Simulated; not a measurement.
# ZrTe, r2SCAN: a self-consistent calculation at fixed positions

Program: an electronic-structure code (development build), plane waves with its own PAW datasets. The cell is a known structure type with other elements put in, at an estimated volume, with no exact symmetry. It was generated, and needn't be a real material.

## Input

Lengths are in Å, energies in eV and positions fractional. Keys for the starting density, mixing and convergence are left out.

```yaml
crystal:
  lattice:
    - [-0.03880583, 2.88509126, 2.85721373]
    - [2.88928646, -0.04460385, 2.86301276]
    - [2.86301176, 2.86461459, -0.01832915]
  atoms:
    - { symbol: Zr, position: [0.463541, 0.542781, 0.499134] }
    - { symbol: Te, position: [0.01706, 0.983623, 0.012788] }
kpoints:
  mp_grid: { grid: [5, 5, 5], shift: [0.5, 0.0, 0.0] }
magnetization:
  spin_polarized: false
scf:
  occupations: { method: fermi_dirac, width: 0.0505 }
  lower_state_search: "off"
hamiltonian:
  pseudopotentials: { kind: paw }
  xc: r2scan
basis:
  ecutwfc: 500
```

## Result

- Free energy: -11190.8706 eV per cell, -5595.4353 eV per atom (its zero depends on the PAW datasets)
- Energy extrapolated to zero smearing: -11190.8608 eV per cell
- Valence electrons: 28
- k-points at the start of the run: 63
- Spin: not polarised

Electrons near each atom are the smooth valence density's integral over a sphere (radii in Å: Zr 1.40, Te 1.40). The spheres may overlap, only waves up to 11 Å⁻¹ are summed, and the values aren't ionic charges.

| Atom | Electrons |
|---|---|
| Zr 1 | 10.11 |
| Te 2 | 14.45 |

Long-wave Fourier components of the smooth valence density, as the integral over the cell of the density times exp(-iG·r), in electrons:

| h k l | d, Å | Re | Im |
|---|---|---|---|
| 0 1 0 | 3.363 | 3.85 | 2.90 |
| 1 0 0 | 3.354 | 3.78 | -2.67 |
| 0 0 1 | 3.323 | 3.60 | -0.87 |
| 1 1 1 | 3.295 | 3.60 | -0.64 |
| 1 0 1 | 2.897 | 14.4 | -0.35 |
| 0 1 1 | 2.895 | 14.5 | -1.29 |
| 1 1 0 | 2.869 | 14.6 | -0.26 |
| 1 -1 0 | 2.071 | 9.09 | 0.30 |
| 0 1 -1 | 2.047 | 9.24 | 0.23 |
| 1 0 -1 | 2.042 | 9.36 | 0.56 |
| 1 2 1 | 2.033 | 9.24 | -0.86 |
| 2 1 1 | 2.030 | 9.17 | -0.54 |
| 1 1 2 | 2.025 | 9.23 | -1.09 |
| 1 -1 1 | 1.759 | 2.63 | -2.53 |

This state isn't known to be the ground state.
